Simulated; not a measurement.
# Bi2O4HoBr, PBE +U: a self-consistent calculation at fixed positions

Program: an electronic-structure code (development build), plane waves with its own PAW datasets. The cell is a slab in vacuum. It was generated, and needn't be a real material.

## Input

Lengths are in Å, energies in eV and positions fractional. Keys for the starting density, mixing and convergence are left out.

```yaml
crystal:
  lattice:
    - [3.73669, 0.0, 0.0]
    - [-0.060559, 9.104603, 0.0]
    - [0.0, 0.0, 12.884498]
  atoms:
    - { symbol: Bi, position: [0.503921, 0.711028, 0.219952] }
    - { symbol: Bi, position: [0.502731, 0.262028, 0.224068] }
    - { symbol: O, position: [0.987565, 0.841016, 0.226973] }
    - { symbol: O, position: [0.498791, 0.843858, 0.076618] }
    - { symbol: O, position: [0.984417, 0.135498, 0.225615] }
    - { symbol: O, position: [0.491366, 0.153041, 0.076258] }
    - { symbol: Ho, position: [0.009313, 0.991904, 0.077083] }
    - { symbol: Br, position: [0.001512, 0.497315, 0.07685] }
kpoints:
  mp_grid: { grid: [5, 2, 1], shift: [0.0, 0.5, 0.0] }
magnetization:
  spin_polarized: false
scf:
  occupations: { method: fermi_dirac, width: 0.0315 }
hamiltonian:
  pseudopotentials: { kind: paw }
  xc: pbe
  hubbard:
    projectors: all-electron-ortho-atomic
    sites: [{ species: Ho, l: f, u: 3.53, j: 0.76 }]
basis:
  ecutwfc: 420
```

## Result

- Free energy: -41162.8107 eV per cell, -5145.3513 eV per atom (its zero depends on the PAW datasets)
- Energy extrapolated to zero smearing: -41162.8106 eV per cell
- Valence electrons: 82
- k-points at the start of the run: 5
- Spin: not polarised

Electrons near each atom are the smooth valence density's integral over a sphere (radii in Å: Bi 1.40, O 0.95, Ho 1.40, Br 1.40). The spheres may overlap, only waves up to 11 Å⁻¹ are summed, and the values aren't ionic charges.

| Atom | Electrons |
|---|---|
| Bi 1 | 12.70 |
| Bi 2 | 12.75 |
| O 3 | 5.61 |
| O 4 | 5.61 |
| O 5 | 5.63 |
| O 6 | 5.60 |
| Ho 7 | 18.92 |
| Br 8 | 5.98 |

Eigenvalues of the Hubbard occupation matrices (for one spin):

- Ho 7 4f: 0.06 0.12 1.00 1.00 1.00 1.00 1.00

Long-wave Fourier components of the smooth valence density, as its integral over the cell times exp(-iG·r), in electrons:

| h k l | d, Å | Re | Im |
|---|---|---|---|
| 0 0 1 | 12.884 | 41.4 | -58.0 |
| 0 1 0 | 9.105 | 22.5 | 1.12 |
| 0 1 1 | 7.436 | 17.9 | -10.9 |
| 0 1 -1 | 7.436 | 16.8 | 13.1 |
| 0 0 2 | 6.442 | -14.1 | -41.7 |
| 0 1 2 | 5.259 | 8.77 | -15.5 |
| 0 1 -2 | 5.259 | 6.28 | 16.4 |
| 0 2 0 | 4.552 | -5.73 | -2.08 |
| 0 0 3 | 4.295 | -11.2 | -3.79 |
| 0 2 1 | 4.292 | 8.15 | 14.8 |
| 0 2 -1 | 4.292 | 13.8 | -13.3 |
| 0 1 3 | 3.884 | 2.04 | -15.1 |
| 0 1 -3 | 3.884 | 0.18 | 14.0 |
| 1 0 0 | 3.737 | 0.25 | 0.02 |

This state isn't known to be the ground state.
